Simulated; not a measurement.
# Cu4, BLYP: a self-consistent calculation at fixed positions

Program: an electronic-structure code (development build), plane waves with its own PAW datasets. The cell is a known structure type with other elements put in, then strained and with its atoms displaced. It was generated, and needn't be a real material.

## Input

Lengths are in Å, energies in eV and positions fractional. Keys for the starting density, mixing and convergence are left out.

```yaml
crystal:
  lattice:
    - [3.717193, -0.010931, -0.031068]
    - [-0.010931, 3.780887, 0.014466]
    - [-0.031068, 0.014466, 3.740049]
  atoms:
    - { symbol: Cu, position: [0.992263, 0.471932, 0.521154] }
    - { symbol: Cu, position: [0.472154, 0.007019, 0.534001] }
    - { symbol: Cu, position: [0.489541, 0.519694, 0.927028] }
    - { symbol: Cu, position: [0.960587, 0.010995, 0.03174] }
kpoints:
  mp_grid: { grid: [5, 5, 5], shift: [0.5, 0.5, 0.0] }
magnetization:
  spin_polarized: false
scf:
  occupations: { method: fermi_dirac }
  lower_state_search: "off"
hamiltonian:
  pseudopotentials: { kind: paw }
  xc: blyp
basis:
  ecutwfc: 420
```

## Result

- Free energy: -26536.3794 eV per cell, -6634.0949 eV per atom (its zero depends on the PAW datasets)
- Energy extrapolated to zero smearing: -26536.3621 eV per cell
- Valence electrons: 76
- k-points at the start of the run: 63
- Spin: not polarised

Electrons near each atom are the smooth valence density's integral over a sphere (radii in Å: Cu 1.40). The spheres may overlap, only waves up to 11 Å⁻¹ are summed, and the values aren't ionic charges.

| Atom | Electrons |
|---|---|
| Cu 1 | 18.62 |
| Cu 2 | 18.64 |
| Cu 3 | 18.69 |
| Cu 4 | 18.60 |

Long-wave Fourier components of the smooth valence density, as its integral over the cell times exp(-iG·r), in electrons:

| h k l | d, Å | Re | Im |
|---|---|---|---|
| 0 1 0 | 3.781 | 0.32 | -2.64 |
| 0 0 1 | 3.740 | -1.46 | 9.39 |
| 1 0 0 | 3.717 | -0.23 | 0.86 |
| 0 1 1 | 2.669 | 0.72 | -4.08 |
| 1 0 -1 | 2.658 | -1.10 | 13.9 |
| 1 -1 0 | 2.658 | -0.49 | 5.65 |
| 0 1 -1 | 2.649 | 1.70 | 11.2 |
| 1 1 0 | 2.643 | 0.23 | -3.21 |
| 1 0 1 | 2.615 | 1.86 | -5.54 |
| 1 -1 -1 | 2.184 | 45.4 | 7.92 |
| 1 1 -1 | 2.165 | 44.3 | 6.80 |
| 1 1 1 | 2.152 | 47.0 | 4.54 |
| 1 -1 1 | 2.149 | 45.1 | 5.62 |
| 0 2 0 | 1.890 | 42.3 | -1.36 |

This state isn't known to be the ground state.
